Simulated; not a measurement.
# CoO3Ca2, PBE: a self-consistent calculation at fixed positions

Program: an electronic-structure code (development build), plane waves with its own PAW datasets. The cell is strained, with displaced atoms. It was generated, and needn't be a real material.

## Input

Lengths are in Å, energies in eV and positions fractional. Keys for the starting density, mixing and convergence are left out.

```yaml
crystal:
  lattice:
    - [2.409785, 2.273679, 0.000185]
    - [2.335041, -2.194415, -0.011163]
    - [1.531456, -0.001549, -10.515729]
  atoms:
    - { symbol: Co, position: [0.691349, 0.716181, 0.495825] }
    - { symbol: O, position: [0.176872, 0.183936, 0.499953] }
    - { symbol: O, position: [0.829866, 0.841264, 0.325318] }
    - { symbol: Ca, position: [0.31635, 0.303814, 0.269856] }
    - { symbol: Ca, position: [0.188264, 0.17508, 0.716691] }
    - { symbol: O, position: [0.721236, 0.708232, 0.659573] }
kpoints:
  mp_grid: { grid: [6, 6, 2], shift: [0.5, 0.5, 0.5] }
magnetization:
  spin_polarized: false
scf:
  occupations: { method: fermi_dirac }
  lower_state_search: "off"
hamiltonian:
  pseudopotentials: { kind: paw }
  xc: pbe
basis:
  ecutwfc: 420
```

## Result

- Free energy: -10464.5887 eV per cell, -1744.0981 eV per atom (its zero depends on the PAW datasets)
- Energy extrapolated to zero smearing: -10464.4873 eV per cell
- Valence electrons: 55
- k-points at the start of the run: 36
- Spin: not polarised

Electrons near each atom are the smooth valence density's integral over a sphere (radii in Å: Co 1.39, O 0.95, Ca 1.40). The spheres may overlap, only waves up to 11 Å⁻¹ are summed, and the values aren't ionic charges.

| Atom | Electrons |
|---|---|
| Co 1 | 17.22 |
| O 2 | 5.52 |
| O 3 | 5.71 |
| Ca 4 | 8.65 |
| Ca 5 | 8.67 |
| O 6 | 5.74 |

Long-wave Fourier components of the smooth valence density, as its integral over the cell times exp(-iG·r), in electrons:

| h k l | d, Å | Re | Im |
|---|---|---|---|
| 0 0 1 | 10.512 | -31.4 | -0.85 |
| 0 0 2 | 5.256 | 0.21 | -0.99 |
| 0 0 3 | 3.504 | -2.00 | 1.17 |
| 1 0 0 | 3.291 | -1.32 | 5.72 |
| 1 0 1 | 3.233 | 1.92 | -8.43 |
| 0 1 0 | 3.182 | 1.22 | 5.95 |
| 0 1 1 | 3.136 | -0.34 | -9.34 |
| 1 0 -1 | 3.056 | 1.72 | -11.9 |
| 0 1 -1 | 2.962 | 0.37 | -11.5 |
| 1 0 2 | 2.922 | -3.76 | 13.7 |
| 0 1 2 | 2.855 | -2.70 | 14.7 |
| 1 0 -2 | 2.673 | -2.47 | 11.4 |
| 0 0 4 | 2.628 | 19.7 | 1.84 |
| 0 1 -2 | 2.605 | -1.71 | 11.3 |

This state isn't known to be the ground state.
